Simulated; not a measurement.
# GeBi2O4Br, PBEsol: a self-consistent calculation at fixed positions

Program: an electronic-structure code (development build), plane waves with its own PAW datasets. The cell is a slab in vacuum. It was generated, and needn't be a real material.

## Input

Lengths are in Å, energies in eV and positions fractional. Keys for the starting density, mixing and convergence are left out.

```yaml
crystal:
  lattice:
    - [3.884902, 0.0, 0.0]
    - [0.2204, -9.492401, 0.0]
    - [0.0, 0.0, 19.90884598]
  atoms:
    - { symbol: Ge, position: [0.983131, 0.992243, 0.54970755] }
    - { symbol: Bi, position: [0.494682, 0.719811, 0.45087837] }
    - { symbol: Bi, position: [0.503321, 0.270266, 0.45149282] }
    - { symbol: O, position: [0.482158, 0.830616, 0.54811928] }
    - { symbol: O, position: [0.004146, 0.832461, 0.4519614] }
    - { symbol: O, position: [0.481736, 0.15213, 0.54691483] }
    - { symbol: O, position: [0.999593, 0.157744, 0.45029245] }
    - { symbol: Br, position: [0.986857, 0.489199, 0.54681704] }
kpoints:
  mp_grid: { grid: [5, 2, 1], shift: [0.5, 0.5, 0.0] }
magnetization:
  spin_polarized: false
scf:
  occupations: { method: fermi_dirac }
hamiltonian:
  pseudopotentials: { kind: paw }
  xc: pbesol
basis:
  ecutwfc: 420
```

## Result

- Free energy: -33710.9822 eV per cell, -4213.8728 eV per atom (its zero depends on the PAW datasets)
- Energy extrapolated to zero smearing: -33710.9074 eV per cell
- Valence electrons: 75
- k-points at the start of the run: 5
- Spin: not polarised

Electrons near each atom are the smooth valence density's integral over a sphere (radii in Å: Ge 1.40, Bi 1.40, O 0.95, Br 1.40). The spheres may overlap, only waves up to 11 Å⁻¹ are summed, and the values aren't ionic charges.

| Atom | Electrons |
|---|---|
| Ge 1 | 12.17 |
| Bi 2 | 12.70 |
| Bi 3 | 12.69 |
| O 4 | 5.41 |
| O 5 | 5.54 |
| O 6 | 5.41 |
| O 7 | 5.53 |
| Br 8 | 5.92 |

Long-wave Fourier components of the smooth valence density, as its integral over the cell times exp(-iG·r), in electrons:

| h k l | d, Å | Re | Im |
|---|---|---|---|
| 0 0 1 | 19.909 | -70.6 | -2.58 |
| 0 0 2 | 9.954 | 58.3 | 4.60 |
| 0 1 0 | 9.492 | 14.8 | 0.59 |
| 0 1 1 | 8.568 | -14.3 | 2.75 |
| 0 1 -1 | 8.568 | -13.9 | -3.85 |
| 0 1 2 | 6.870 | 12.3 | -5.76 |
| 0 1 -2 | 6.870 | 11.5 | 6.64 |
| 0 0 3 | 6.636 | -40.7 | -5.68 |
| 0 1 3 | 5.439 | -9.04 | 8.08 |
| 0 1 -3 | 5.439 | -8.09 | -8.64 |
| 0 0 4 | 4.977 | 21.0 | 5.75 |
| 0 2 0 | 4.746 | -14.2 | -0.34 |
| 0 2 1 | 4.617 | 12.4 | 11.4 |
| 0 2 -1 | 4.617 | 14.3 | -10.8 |

This state isn't known to be the ground state.
